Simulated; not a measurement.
# AgSbTm2, PBE +U: a self-consistent calculation at fixed positions

Program: an electronic-structure code (development build), plane waves with its own PAW datasets. The cell is a known structure type with other elements put in, then strained and with its atoms displaced. It was generated, and needn't be a real material.

## Input

Lengths are in Å, energies in eV and positions fractional. Keys for the starting density, mixing and convergence are left out.

```yaml
crystal:
  lattice:
    - [0.014669, 3.718935, 3.771319]
    - [3.722591, 0.031957, 3.75403]
    - [3.764219, 3.743275, -0.009671]
  atoms:
    - { symbol: Ag, position: [0.780525, 0.754242, 0.750244] }
    - { symbol: Sb, position: [0.025444, 0.983992, 0.00811] }
    - { symbol: Tm, position: [0.228974, 0.261829, 0.269058] }
    - { symbol: Tm, position: [0.48698, 0.513482, 0.517272] }
kpoints:
  mp_grid: { grid: [4, 4, 4], shift: [0.5, 0.0, 0.5] }
magnetization:
  spin_polarized: true
scf:
  occupations: { method: fermi_dirac }
hamiltonian:
  pseudopotentials: { kind: paw }
  xc: pbe
  hubbard:
    projectors: all-electron-ortho-atomic
    sites: [{ species: Tm, l: f, u_eff: 6.8 }]
basis:
  ecutwfc: 420
```

## Result

- Free energy: -39898.0852 eV per cell, -9974.5213 eV per atom (its zero depends on the PAW datasets)
- Energy extrapolated to zero smearing: -39898.0332 eV per cell
- Valence electrons: 80
- k-points at the start of the run: 32
- Spin: collinear
- Total spin moment of the cell: about 2.1 μB

Electrons near each atom are the smooth valence density's integral over a sphere (radii in Å: Ag 1.40, Sb 1.40, Tm 1.40). The spheres may overlap, only waves up to 11 Å⁻¹ are summed, and the values aren't ionic charges. The spin moments are the program's own, from other spheres that don't overlap.

| Atom | Electrons | Spin moment, μB |
|---|---|---|
| Ag 1 | 18.00 | 0.00 |
| Sb 2 | 13.10 | 0.00 |
| Tm 3 | 21.01 | 1.02 |
| Tm 4 | 20.97 | 1.02 |

Long-wave Fourier components of the smooth valence density, as its integral over the cell times exp(-iG·r), in electrons:

| h k l | d, Å | Re | Im |
|---|---|---|---|
| 0 0 1 | 4.347 | -9.44 | -1.65 |
| 1 1 1 | 4.332 | -9.49 | 4.40 |
| 1 0 0 | 4.309 | -1.96 | -6.70 |
| 0 1 0 | 4.283 | -8.27 | -0.46 |
| 1 1 0 | 3.767 | -3.67 | 1.46 |
| 0 1 1 | 3.736 | -4.04 | 0.94 |
| 1 0 1 | 3.715 | -4.00 | -0.10 |
| 1 0 -1 | 2.662 | 48.0 | 3.44 |
| 1 1 2 | 2.654 | 47.8 | -9.67 |
| 2 1 1 | 2.648 | 47.5 | -6.08 |
| 1 2 1 | 2.643 | 47.9 | -7.72 |
| 0 1 -1 | 2.642 | 48.5 | 1.92 |
| 1 -1 0 | 2.614 | 47.3 | 1.54 |
| 1 1 -1 | 2.273 | -1.97 | -4.89 |

This state isn't known to be the ground state. An open f shell has many self-consistent states, and a run often ends in a higher one.
